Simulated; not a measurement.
# La3Mg3Au3, PBE: a self-consistent calculation at fixed positions

Program: an electronic-structure code (development build), plane waves with its own PAW datasets. The cell is a crystal's, with a point defect. It was generated, and needn't be a real material.

## Input

Lengths are in Å, energies in eV and positions fractional. Keys for the starting density, mixing and convergence are left out.

```yaml
crystal:
  lattice:
    - [7.888288, -0.133339, -0.127555]
    - [-4.059619, 7.068523, 0.154005]
    - [-0.069599, 0.056848, 4.247741]
  atoms:
    - { symbol: La, position: [0.603995, 0.009979, 0.983017] }
    - { symbol: La, position: [0.400263, 0.415748, 0.031242] }
    - { symbol: La, position: [0.019208, 0.598466, 0.004762] }
    - { symbol: Mg, position: [0.233697, 0.97957, 0.499213] }
    - { symbol: Au, position: [0.755081, 0.762177, 0.503311] }
    - { symbol: Mg, position: [0.990802, 0.248689, 0.501991] }
    - { symbol: Au, position: [0.324395, 0.672093, 0.540948] }
    - { symbol: Au, position: [0.666788, 0.33093, 0.481391] }
    - { symbol: Mg, position: [0.989122, 0.997952, 0.970401] }
kpoints:
  mp_grid: { grid: [3, 3, 4], shift: [0.5, 0.0, 0.0] }
magnetization:
  spin_polarized: false
scf:
  occupations: { method: cold, width: 0.1598 }
  lower_state_search: "off"
hamiltonian:
  pseudopotentials: { kind: paw }
  xc: pbe
basis:
  ecutwfc: 420
```

## Result

- Free energy: -63974.3697 eV per cell, -7108.2633 eV per atom (its zero depends on the PAW datasets)
- Energy extrapolated to zero smearing: -63974.3637 eV per cell
- Valence electrons: 120
- k-points at the start of the run: 19
- Spin: not polarised

Electrons near each atom are the smooth valence density's integral over a sphere (radii in Å: La 1.40, Mg 1.40, Au 1.40). The spheres may overlap, only waves up to 11 Å⁻¹ are summed, and the values aren't ionic charges.

| Atom | Electrons |
|---|---|
| La 1 | 8.18 |
| La 2 | 8.15 |
| La 3 | 8.19 |
| Mg 4 | 8.93 |
| Au 5 | 17.75 |
| Mg 6 | 8.96 |
| Au 7 | 17.89 |
| Au 8 | 17.83 |
| Mg 9 | 9.08 |

Long-wave Fourier components of the smooth valence density, as its integral over the cell times exp(-iG·r), in electrons:

| h k l | d, Å | Re | Im |
|---|---|---|---|
| 0 1 0 | 6.997 | -2.84 | 9.63 |
| 1 -1 0 | 6.966 | 0.61 | 2.13 |
| 1 0 0 | 6.773 | -1.90 | 7.93 |
| 0 0 1 | 4.245 | -33.4 | 3.20 |
| 1 -2 0 | 4.073 | 21.3 | -10.0 |
| 1 1 0 | 3.958 | 18.2 | 0.13 |
| 2 -1 0 | 3.941 | 19.3 | 12.9 |
| 1 -1 -1 | 3.693 | 9.97 | 2.47 |
| 0 1 1 | 3.671 | 3.02 | -4.33 |
| 1 0 -1 | 3.622 | 5.10 | -7.29 |
| 0 1 -1 | 3.589 | 13.0 | -8.49 |
| 1 0 1 | 3.573 | 11.2 | -5.23 |
| 1 -1 1 | 3.561 | 0.60 | 0.77 |
| 0 2 0 | 3.499 | -11.0 | 3.26 |

This state isn't known to be the ground state.
